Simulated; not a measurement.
# Si4Fe2Mo, PBE: a self-consistent calculation at fixed positions

Program: an electronic-structure code (development build), plane waves with its own PAW datasets. The cell is a known structure type with other elements put in, then strained and with its atoms displaced. It was generated, and needn't be a real material.

## Input

Lengths are in Å, energies in eV and positions fractional. Keys for the starting density, mixing and convergence are left out.

```yaml
crystal:
  lattice:
    - [-0.011197, -0.009328, 3.334169]
    - [3.581523, 0.004876, -0.011737]
    - [1.806259, 7.364981, -1.692803]
  atoms:
    - { symbol: Si, position: [0.918811, 0.51546, 0.895426] }
    - { symbol: Si, position: [0.099126, 0.475746, 0.121544] }
    - { symbol: Si, position: [0.409183, 0.61777, 0.736158] }
    - { symbol: Si, position: [0.629192, 0.425498, 0.241231] }
    - { symbol: Fe, position: [0.183516, 0.79941, 0.33874] }
    - { symbol: Fe, position: [0.872237, 0.173349, 0.632123] }
    - { symbol: Mo, position: [0.500339, 0.976418, 0.99864] }
kpoints:
  mp_grid: { grid: [6, 5, 3], shift: [0.0, 0.5, 0.0] }
magnetization:
  spin_polarized: false
scf:
  occupations: { method: fermi_dirac }
  lower_state_search: "off"
hamiltonian:
  pseudopotentials: { kind: paw }
  xc: pbe
basis:
  ecutwfc: 420
```

## Result

- Free energy: -16446.0138 eV per cell, -2349.4305 eV per atom (its zero depends on the PAW datasets)
- Energy extrapolated to zero smearing: -16445.9006 eV per cell
- Valence electrons: 62
- k-points at the start of the run: 46
- Spin: not polarised

Electrons near each atom are the smooth valence density's integral over a sphere (radii in Å: Si 1.40, Fe 1.40, Mo 1.40). The spheres may overlap, only waves up to 11 Å⁻¹ are summed, and the values aren't ionic charges.

| Atom | Electrons |
|---|---|
| Si 1 | 5.33 |
| Si 2 | 5.81 |
| Si 3 | 4.27 |
| Si 4 | 4.79 |
| Fe 5 | 15.83 |
| Fe 6 | 15.53 |
| Mo 7 | 13.27 |

Long-wave Fourier components of the smooth valence density, as its integral over the cell times exp(-iG·r), in electrons:

| h k l | d, Å | Re | Im |
|---|---|---|---|
| 0 0 1 | 7.358 | -0.68 | -1.85 |
| 0 0 2 | 3.679 | -0.32 | -1.70 |
| 0 1 1 | 3.482 | 16.5 | 3.86 |
| 0 1 0 | 3.478 | 12.3 | 2.46 |
| 1 0 -1 | 3.256 | 0.21 | -1.63 |
| 1 0 0 | 3.248 | 5.05 | -2.21 |
| 0 1 2 | 2.896 | -13.1 | -4.64 |
| 0 1 -1 | 2.889 | -14.8 | 0.77 |
| 1 0 -2 | 2.764 | -23.9 | 7.15 |
| 1 0 1 | 2.750 | -27.2 | 1.66 |
| 0 0 3 | 2.453 | 23.5 | 5.30 |
| 1 -1 -1 | 2.448 | 12.5 | -5.97 |
| 1 1 0 | 2.432 | 13.4 | -2.87 |
| 1 -1 -2 | 2.327 | -17.8 | 6.35 |

This state isn't known to be the ground state.
